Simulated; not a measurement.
# ErHg, PBE: a self-consistent calculation at fixed positions

Program: an electronic-structure code (development build), plane waves with its own PAW datasets. The cell is a known structure type with other elements put in, at an estimated volume. It was generated, and needn't be a real material.

## Input

Lengths are in Å, energies in eV and positions fractional. Keys for the starting density, mixing and convergence are left out.

```yaml
crystal:
  lattice:
    - [3.636245, 0.0, 0.0]
    - [0.0, 3.636245, 0.0]
    - [0.0, 0.0, 3.636245]
  atoms:
    - { symbol: Er, position: [0.5, 0.5, 0.5] }
    - { symbol: Hg, position: [0.0, 0.0, 0.0] }
kpoints:
  mp_grid: { grid: [5, 5, 5], shift: [0.5, 0.5, 0.5] }
magnetization:
  spin_polarized: false
scf:
  occupations: { method: fermi_dirac, width: 0.0511 }
  lower_state_search: "off"
hamiltonian:
  pseudopotentials: { kind: paw }
  xc: pbe
basis:
  ecutwfc: 420
```

## Result

- Free energy: -25900.4111 eV per cell, -12950.2055 eV per atom (its zero depends on the PAW datasets)
- Energy extrapolated to zero smearing: -25900.2992 eV per cell
- Valence electrons: 42
- k-points at the start of the run: 10
- Spin: not polarised

Electrons near each atom are the smooth valence density's integral over a sphere (radii in Å: Er 1.40, Hg 1.40). The spheres may overlap, only waves up to 11 Å⁻¹ are summed, and the values aren't ionic charges.

| Atom | Electrons |
|---|---|
| Er 1 | 20.04 |
| Hg 2 | 18.73 |

Long-wave Fourier components of the smooth valence density, as its integral over the cell times exp(-iG·r), in electrons:

| h k l | d, Å | Re | Im |
|---|---|---|---|
| 0 0 1 | 3.636 | -1.85 | 0.00 |
| 0 1 0 | 3.636 | -1.85 | 0.00 |
| 1 0 0 | 3.636 | -1.85 | 0.00 |
| 0 1 1 | 2.571 | 23.8 | 0.00 |
| 0 1 -1 | 2.571 | 23.8 | 0.00 |
| 1 0 1 | 2.571 | 23.8 | 0.00 |
| 1 0 -1 | 2.571 | 23.8 | 0.00 |
| 1 1 0 | 2.571 | 23.8 | 0.00 |
| 1 -1 0 | 2.571 | 23.8 | 0.00 |
| 1 1 1 | 2.099 | -2.66 | 0.00 |
| 1 1 -1 | 2.099 | -2.66 | 0.00 |
| 1 -1 1 | 2.099 | -2.66 | 0.00 |
| 1 -1 -1 | 2.099 | -2.66 | 0.00 |
| 0 0 2 | 1.818 | 15.7 | 0.00 |

This state isn't known to be the ground state.
